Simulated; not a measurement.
# O4Ni2H2, ωPBEh: a self-consistent calculation at fixed positions

Program: an electronic-structure code (development build), plane waves with its own PAW datasets. The cell is a known structure type with other elements put in, at an estimated volume. It was generated, and needn't be a real material.

## Input

Lengths are in Å, energies in eV and positions fractional. Keys for the starting density, mixing and convergence are left out.

```yaml
crystal:
  lattice:
    - [3.04357242, 0.0, 0.0]
    - [1.52178571, -6.17608015, 0.0]
    - [0.0, 0.0, -3.82422923]
  atoms:
    - { symbol: O, position: [0.074, 0.852, 0.718] }
    - { symbol: O, position: [0.926, 0.148, 0.218] }
    - { symbol: O, position: [0.294, 0.412, 0.736] }
    - { symbol: O, position: [0.706, 0.588, 0.236] }
    - { symbol: Ni, position: [0.678, 0.644, 0.75] }
    - { symbol: Ni, position: [0.322, 0.356, 0.25] }
    - { symbol: H, position: [0.523, 0.954, 0.542] }
    - { symbol: H, position: [0.477, 0.046, 0.042] }
kpoints:
  mp_grid: { grid: [4, 2, 3], shift: [0, 0, 0] }
magnetization:
  spin_polarized: false
scf:
  occupations: { method: gaussian, width: 0.2906 }
hamiltonian:
  pseudopotentials: { kind: paw }
  xc: wpbeh
basis:
  ecutwfc: 420
```

## Result

The hybrid ran on the mesh above. Its free energy and density were then corrected to a 6×3×5 mesh, by adding the change that a PBE run showed between the two meshes.

- Free energy: -13966.1539 eV per cell, -1745.7692 eV per atom (its zero depends on the PAW datasets)
- Valence electrons: 62
- k-points at the start of the run: 12
- Spin: not polarised

Electrons near each atom are the smooth valence density's integral over a sphere (radii in Å: O 0.95, Ni 1.38, H 0.66). The spheres may overlap, only waves up to 11 Å⁻¹ are summed, and the values aren't ionic charges.

| Atom | Electrons |
|---|---|
| O 1 | 5.48 |
| O 2 | 5.48 |
| O 3 | 5.61 |
| O 4 | 5.61 |
| Ni 5 | 18.03 |
| Ni 6 | 18.03 |
| H 7 | 0.35 |
| H 8 | 0.35 |

Long-wave Fourier components of the smooth valence density, as its integral over the cell times exp(-iG·r), in electrons:

| h k l | d, Å | Re | Im |
|---|---|---|---|
| 0 1 0 | 6.176 | -21.7 | 0.00 |
| 0 1 1 | 3.251 | -24.2 | -1.35 |
| 0 1 -1 | 3.251 | 24.2 | -1.35 |
| 0 2 0 | 3.088 | -4.20 | 0.00 |
| 1 0 0 | 2.955 | -6.94 | 0.00 |
| 1 1 0 | 2.955 | -6.94 | 0.00 |
| 1 2 0 | 2.447 | 29.8 | 0.00 |
| 1 -1 0 | 2.447 | 29.8 | 0.00 |
| 0 2 1 | 2.402 | 9.59 | -2.33 |
| 0 2 -1 | 2.402 | -9.59 | -2.33 |
| 1 1 1 | 2.338 | 11.1 | -1.15 |
| 1 1 -1 | 2.338 | -11.1 | -1.15 |
| 1 0 1 | 2.338 | -11.1 | 1.15 |
| 1 0 -1 | 2.338 | 11.1 | 1.15 |

This state isn't known to be the ground state.
